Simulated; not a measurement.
# Mo4Fe8SiLiGa, LDA: a self-consistent calculation at fixed positions

Program: an electronic-structure code (development build), plane waves with its own PAW datasets. The cell is a stack of two films. It was generated, and needn't be a real material.

## Input

Lengths are in Å, energies in eV and positions fractional. Keys for the starting density, mixing and convergence are left out.

```yaml
crystal:
  lattice:
    - [4.50344, -0.071673, -0.057166]
    - [-2.189649, -3.77734, -0.002794]
    - [-0.156039, 0.098894, 11.966325]
  atoms:
    - { symbol: Mo, position: [0.634116, 0.659723, 0.619391], spin: -2.0 }
    - { symbol: Mo, position: [0.259264, 0.9617, 0.265375], spin: -2.0 }
    - { symbol: Mo, position: [0.625286, 0.595753, 0.175093], spin: -2.0 }
    - { symbol: Mo, position: [0.296999, 0.988843, 0.526527], spin: -2.0 }
    - { symbol: Fe, position: [0.955839, 0.295268, 0.564904], spin: 4.0 }
    - { symbol: Fe, position: [0.944548, 0.275, 0.21973], spin: 4.0 }
    - { symbol: Fe, position: [0.255618, 0.430067, 0.402828], spin: 4.0 }
    - { symbol: Fe, position: [0.110717, 0.123867, 0.058299], spin: 4.0 }
    - { symbol: Fe, position: [0.788316, 0.963274, 0.416647], spin: 4.0 }
    - { symbol: Fe, position: [0.622214, 0.106037, 0.065713], spin: 4.0 }
    - { symbol: Fe, position: [0.753575, 0.449502, 0.407114], spin: 4.0 }
    - { symbol: Fe, position: [0.139305, 0.640419, 0.069507], spin: 4.0 }
    - { symbol: Si, position: [0.263195, 0.961757, 0.719803] }
    - { symbol: Li, position: [0.641023, 0.594532, 0.858348] }
    - { symbol: Ga, position: [0.328179, 0.973009, 0.919822] }
kpoints:
  mp_grid: { grid: [5, 5, 2], shift: [0.0, 0.0, 0.5] }
magnetization:
  spin_polarized: true
scf:
  occupations: { method: cold, width: 0.022 }
hamiltonian:
  pseudopotentials: { kind: paw }
  xc: lda
basis:
  ecutwfc: 420
```

## Result

- Free energy: -59243.5147 eV per cell, -3949.5676 eV per atom (its zero depends on the PAW datasets)
- Energy extrapolated to zero smearing: -59243.5149 eV per cell
- Valence electrons: 204
- k-points at the start of the run: 25
- Spin: collinear

Electrons near each atom are the smooth valence density's integral over a sphere (radii in Å: Mo 1.40, Fe 1.40, Si 1.40, Li 1.40, Ga 1.40). The spheres may overlap, only waves up to 11 Å⁻¹ are summed, and the values aren't ionic charges. The spin moments are the program's own, from other spheres that don't overlap.

| Atom | Electrons | Spin moment, μB |
|---|---|---|
| Mo 1 | 12.68 | -0.04 |
| Mo 2 | 12.81 | -0.04 |
| Mo 3 | 12.93 | -0.09 |
| Mo 4 | 13.09 | -0.01 |
| Fe 5 | 16.39 | -0.38 |
| Fe 6 | 16.61 | -0.26 |
| Fe 7 | 16.70 | 0.86 |
| Fe 8 | 16.76 | 1.06 |
| Fe 9 | 16.86 | 0.82 |
| Fe 10 | 17.01 | 0.56 |
| Fe 11 | 16.67 | 0.77 |
| Fe 12 | 16.87 | 0.64 |
| Si 13 | 3.45 | -0.01 |
| Li 14 | 2.67 | -0.01 |
| Ga 15 | 12.82 | -0.01 |

Long-wave Fourier components of the smooth valence density, as its integral over the cell times exp(-iG·r), in electrons:

| h k l | d, Å | Re | Im |
|---|---|---|---|
| 0 0 1 | 11.962 | -13.8 | -55.0 |
| 0 0 2 | 5.981 | 41.0 | -19.8 |
| 0 0 3 | 3.987 | -1.83 | -19.0 |
| 1 0 0 | 3.931 | 13.6 | -2.83 |
| 1 -1 0 | 3.822 | -10.8 | 6.59 |
| 0 1 0 | 3.811 | 10.0 | -19.1 |
| 1 0 -1 | 3.768 | -7.44 | -7.16 |
| 1 0 1 | 3.701 | -0.66 | -33.8 |
| 1 -1 -1 | 3.655 | -24.5 | -17.8 |
| 0 1 -1 | 3.648 | 33.5 | 0.49 |
| 1 -1 1 | 3.627 | -6.49 | -10.5 |
| 0 1 1 | 3.615 | 5.21 | 10.1 |
| 1 0 -2 | 3.332 | 0.77 | 2.72 |
| 1 -1 -2 | 3.241 | -19.8 | -3.70 |

This state isn't known to be the ground state.
